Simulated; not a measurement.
# Ni5Eu, r2SCAN: a self-consistent calculation at fixed positions

Program: an electronic-structure code (development build), plane waves with its own PAW datasets. The cell is strained, with displaced atoms. It was generated, and needn't be a real material.

## Input

Lengths are in Å, energies in eV and positions fractional. Keys for the starting density, mixing and convergence are left out.

```yaml
crystal:
  lattice:
    - [2.385936, 4.199063, 0.042847]
    - [-2.556583, 4.297586, 0.026167]
    - [0.013327, 0.031836, 3.927413]
  atoms:
    - { symbol: Ni, position: [0.323836, 0.310914, 0.968319] }
    - { symbol: Ni, position: [0.685781, 0.66716, 0.052544] }
    - { symbol: Eu, position: [0.007149, 0.966207, 0.974712] }
    - { symbol: Ni, position: [0.52169, 0.426719, 0.469453] }
    - { symbol: Ni, position: [0.512594, 0.980723, 0.469515] }
    - { symbol: Ni, position: [0.016706, 0.522209, 0.507048] }
kpoints:
  mp_grid: { grid: [4, 4, 5], shift: [0.0, 0.0, 0.5] }
magnetization:
  spin_polarized: false
scf:
  occupations: { method: fermi_dirac }
hamiltonian:
  pseudopotentials: { kind: paw }
  xc: r2scan
basis:
  ecutwfc: 500
```

## Result

- Free energy: -37999.5433 eV per cell, -6333.2572 eV per atom (its zero depends on the PAW datasets)
- Energy extrapolated to zero smearing: -37999.4002 eV per cell
- Valence electrons: 107
- k-points at the start of the run: 42
- Spin: not polarised

Electrons near each atom are the smooth valence density's integral over a sphere (radii in Å: Ni 1.38, Eu 1.40). The spheres may overlap, only waves up to 11 Å⁻¹ are summed, and the values aren't ionic charges.

| Atom | Electrons |
|---|---|
| Ni 1 | 17.98 |
| Ni 2 | 18.00 |
| Eu 3 | 14.79 |
| Ni 4 | 17.92 |
| Ni 5 | 18.06 |
| Ni 6 | 18.04 |

Long-wave Fourier components of the smooth valence density, as its integral over the cell times exp(-iG·r), in electrons:

| h k l | d, Å | Re | Im |
|---|---|---|---|
| 0 1 0 | 4.346 | -15.4 | -1.18 |
| 1 1 0 | 4.245 | -23.4 | 9.39 |
| 1 0 0 | 4.197 | -16.2 | 1.56 |
| 0 0 1 | 3.927 | -4.06 | -5.17 |
| 0 1 1 | 2.917 | 14.8 | 4.93 |
| 0 1 -1 | 2.911 | 4.72 | 1.36 |
| 1 1 1 | 2.907 | 1.18 | -3.78 |
| 1 0 1 | 2.888 | 18.1 | 5.72 |
| 1 1 -1 | 2.859 | 11.3 | -7.45 |
| 1 0 -1 | 2.847 | 3.94 | -9.49 |
| 1 2 0 | 2.499 | 21.6 | -9.85 |
| 1 -1 0 | 2.470 | 17.7 | -9.23 |
| 2 1 0 | 2.414 | 19.6 | 2.51 |
| 0 2 0 | 2.173 | 20.6 | 9.31 |

This state isn't known to be the ground state.
